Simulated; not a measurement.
# Tl2F6Co, r2SCAN: a self-consistent calculation at fixed positions

Program: an electronic-structure code (development build), plane waves with its own PAW datasets. The cell is a known structure type with other elements put in, at an estimated volume. It was generated, and needn't be a real material.

## Input

Lengths are in Å, energies in eV and positions fractional. Keys for the starting density, mixing and convergence are left out.

```yaml
crystal:
  lattice:
    - [0.0, 4.152391, 4.152391]
    - [4.152391, 0.0, 4.152391]
    - [4.152391, 4.152391, 0.0]
  atoms:
    - { symbol: Tl, position: [0.25, 0.25, 0.25] }
    - { symbol: Tl, position: [0.75, 0.75, 0.75] }
    - { symbol: F, position: [0.805, 0.195, 0.195] }
    - { symbol: F, position: [0.195, 0.805, 0.195] }
    - { symbol: F, position: [0.195, 0.805, 0.805] }
    - { symbol: F, position: [0.805, 0.195, 0.805] }
    - { symbol: F, position: [0.195, 0.195, 0.805] }
    - { symbol: F, position: [0.805, 0.805, 0.195] }
    - { symbol: Co, position: [0.0, 0.0, 0.0] }
kpoints:
  mp_grid: { grid: [4, 4, 4], shift: [0.0, 0.0, 0.0] }
magnetization:
  spin_polarized: false
scf:
  occupations: { method: fermi_dirac }
  lower_state_search: "off"
hamiltonian:
  pseudopotentials: { kind: paw }
  xc: r2scan
basis:
  ecutwfc: 500
```

## Result

- Free energy: -32905.2216 eV per cell, -3656.1357 eV per atom (its zero depends on the PAW datasets)
- Energy extrapolated to zero smearing: -32905.1279 eV per cell
- Valence electrons: 85
- k-points at the start of the run: 8
- Spin: not polarised

Electrons near each atom are the smooth valence density's integral over a sphere (radii in Å: Tl 1.40, F 0.96, Co 1.39). The spheres may overlap, only waves up to 11 Å⁻¹ are summed, and the values aren't ionic charges.

| Atom | Electrons |
|---|---|
| Tl 1 | 11.08 |
| Tl 2 | 11.08 |
| F 3 | 6.87 |
| F 4 | 6.87 |
| F 5 | 6.87 |
| F 6 | 6.87 |
| F 7 | 6.87 |
| F 8 | 6.87 |
| Co 9 | 23.03 |

Long-wave Fourier components of the smooth valence density, as its integral over the cell times exp(-iG·r), in electrons:

| h k l | d, Å | Re | Im |
|---|---|---|---|
| 0 0 1 | 4.795 | 27.6 | 0.00 |
| 0 1 0 | 4.795 | 27.6 | 0.00 |
| 1 0 0 | 4.795 | 27.6 | 0.00 |
| 1 1 1 | 4.795 | 27.6 | 0.00 |
| 0 1 1 | 4.152 | 11.2 | 0.00 |
| 1 0 1 | 4.152 | 11.2 | 0.00 |
| 1 1 0 | 4.152 | 11.2 | 0.00 |
| 0 1 -1 | 2.936 | 19.8 | 0.00 |
| 1 0 -1 | 2.936 | 19.8 | 0.00 |
| 1 1 2 | 2.936 | 19.8 | 0.00 |
| 1 2 1 | 2.936 | 19.8 | 0.00 |
| 1 -1 0 | 2.936 | 19.8 | 0.00 |
| 2 1 1 | 2.936 | 19.8 | 0.00 |
| 0 1 2 | 2.504 | 9.32 | 0.00 |

This state isn't known to be the ground state.
